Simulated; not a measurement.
# B4Cd2Mo, PBE with spin-orbit coupling: a self-consistent calculation at fixed positions

Program: an electronic-structure code (development build), plane waves with its own PAW datasets. The cell is a known structure type with other elements put in, at an estimated volume. It was generated, and needn't be a real material.

## Input

Lengths are in Å, energies in eV and positions fractional. Keys for the starting density, mixing and convergence are left out.

```yaml
crystal:
  lattice:
    - [0.0, 0.0, 3.36909593]
    - [3.53167926, 0.0, 0.0]
    - [1.76583963, 7.16948987, -1.68454746]
  atoms:
    - { symbol: B, position: [0.944, 0.556, 0.888] }
    - { symbol: B, position: [0.056, 0.444, 0.112] }
    - { symbol: B, position: [0.375, 0.625, 0.75] }
    - { symbol: B, position: [0.625, 0.375, 0.25] }
    - { symbol: Cd, position: [0.18, 0.82, 0.36] }
    - { symbol: Cd, position: [0.82, 0.18, 0.64] }
    - { symbol: Mo, position: [0.5, 0.0, 0.0], spin: 2, spin_axis: [0.0, 0.0, 1.0] }
kpoints:
  mp_grid: { grid: [6, 5, 3], shift: [0.5, 0.0, 0.0] }
magnetization:
  noncollinear: true
  spin_orbit: true
scf:
  occupations: { method: gaussian, width: 0.018 }
hamiltonian:
  pseudopotentials: { kind: paw_fr }
  xc: pbe
basis:
  ecutwfc: 420
```

## Result

- Free energy: -22091.4971 eV per cell, -3155.9282 eV per atom (its zero depends on the PAW datasets)
- Energy extrapolated to zero smearing: -22091.4969 eV per cell
- Valence electrons: 66
- k-points at the start of the run: 45
- Spin: spinor wavefunctions
- Total spin moment of the cell: about (0.0, 0.0, 0.3) μB

Electrons near each atom are the smooth valence density's integral over a sphere (radii in Å: B 1.15, Cd 1.40, Mo 1.40). The spheres may overlap, only waves up to 11 Å⁻¹ are summed, and the values aren't ionic charges. The spin moments are the program's own, under a smooth weight round each atom that overlaps its neighbours', so an atom can show some of a neighbour's spin and they needn't add up to the total.

| Atom | Electrons | Spin moment (x, y, z), μB |
|---|---|---|
| B 1 | 3.13 | 0.00, 0.00, 0.01 |
| B 2 | 3.13 | 0.00, 0.00, 0.01 |
| B 3 | 2.73 | 0.00, 0.00, 0.01 |
| B 4 | 2.73 | 0.00, 0.00, 0.01 |
| Cd 5 | 18.85 | 0.00, 0.00, 0.00 |
| Cd 6 | 18.85 | 0.00, 0.00, 0.00 |
| Mo 7 | 12.57 | 0.00, 0.00, 0.22 |

Long-wave Fourier components of the smooth valence density, as its integral over the cell times exp(-iG·r), in electrons:

| h k l | d, Å | Re | Im |
|---|---|---|---|
| 0 0 1 | 7.170 | -7.10 | 0.00 |
| 0 0 2 | 3.585 | 0.55 | 0.00 |
| 0 1 0 | 3.429 | 15.7 | 0.00 |
| 0 1 1 | 3.429 | 15.7 | 0.00 |
| 1 0 0 | 3.280 | 4.46 | 0.00 |
| 1 0 -1 | 3.280 | 4.46 | 0.00 |
| 0 1 2 | 2.840 | -17.3 | 0.00 |
| 0 1 -1 | 2.840 | -17.3 | 0.00 |
| 1 0 1 | 2.754 | -28.6 | 0.00 |
| 1 0 -2 | 2.754 | -28.6 | 0.00 |
| 1 1 0 | 2.438 | 16.8 | 0.00 |
| 1 -1 -1 | 2.438 | 16.8 | 0.00 |
| 0 0 3 | 2.390 | 24.5 | 0.00 |
| 1 1 1 | 2.308 | -20.6 | 0.00 |

This state isn't known to be the ground state.
